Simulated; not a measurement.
# Sn2F4, a composed functional: a self-consistent calculation at fixed positions

Program: an electronic-structure code (development build), plane waves with its own PAW datasets. The cell is a known structure type with other elements put in, at an estimated volume. It was generated, and needn't be a real material.

## Input

Lengths are in Å, energies in eV and positions fractional. Keys for the starting density, mixing and convergence are left out.

```yaml
crystal:
  lattice:
    - [4.956905, 0.0, 0.0]
    - [0.0, 4.956905, 0.0]
    - [0.0, 0.0, 3.224526]
  atoms:
    - { symbol: Sn, position: [0.0, 0.0, 0.0] }
    - { symbol: Sn, position: [0.5, 0.5, 0.5] }
    - { symbol: F, position: [0.307, 0.307, 0.0] }
    - { symbol: F, position: [0.193, 0.807, 0.5] }
    - { symbol: F, position: [0.693, 0.693, 0.0] }
    - { symbol: F, position: [0.807, 0.193, 0.5] }
kpoints:
  mp_grid: { grid: [2, 2, 4], shift: [0, 0, 0] }
magnetization:
  spin_polarized: false
scf:
  occupations: { method: fermi_dirac, width: 0.0357 }
hamiltonian:
  pseudopotentials: { kind: paw }
  xc: { preset: r2scan0, exx: 0.334 }
basis:
  ecutwfc: 500
```

## Result

The hybrid ran on the mesh above. Its free energy and density were then corrected to a 4×4×6 mesh, by adding the change that an r2SCAN run showed between the two meshes.

- Free energy: -15310.1387 eV per cell, -2551.6898 eV per atom (its zero depends on the PAW datasets)
- Valence electrons: 56
- k-points at the start of the run: 9
- Spin: not polarised

Electrons near each atom are the smooth valence density's integral over a sphere (radii in Å: Sn 1.40, F 0.96). The spheres may overlap, only waves up to 11 Å⁻¹ are summed, and the values aren't ionic charges.

| Atom | Electrons |
|---|---|
| Sn 1 | 12.56 |
| Sn 2 | 12.56 |
| F 3 | 6.88 |
| F 4 | 6.88 |
| F 5 | 6.88 |
| F 6 | 6.88 |

Long-wave Fourier components of the smooth valence density, as its integral over the cell times exp(-iG·r), in electrons:

| h k l | d, Å | Re | Im |
|---|---|---|---|
| 1 1 0 | 3.505 | 21.2 | 0.00 |
| 1 -1 0 | 3.505 | 21.2 | 0.00 |
| 0 1 1 | 2.703 | 7.64 | 0.00 |
| 0 1 -1 | 2.703 | 7.64 | 0.00 |
| 1 0 1 | 2.703 | 7.64 | 0.00 |
| 1 0 -1 | 2.703 | 7.64 | 0.00 |
| 0 2 0 | 2.478 | -1.04 | 0.00 |
| 2 0 0 | 2.478 | -1.04 | 0.00 |
| 1 1 1 | 2.373 | -16.7 | 0.00 |
| 1 1 -1 | 2.373 | -16.7 | 0.00 |
| 1 -1 1 | 2.373 | 16.7 | 0.00 |
| 1 -1 -1 | 2.373 | 16.7 | 0.00 |
| 1 2 0 | 2.217 | 11.0 | 0.00 |
| 1 -2 0 | 2.217 | -11.0 | 0.00 |

This state isn't known to be the ground state.
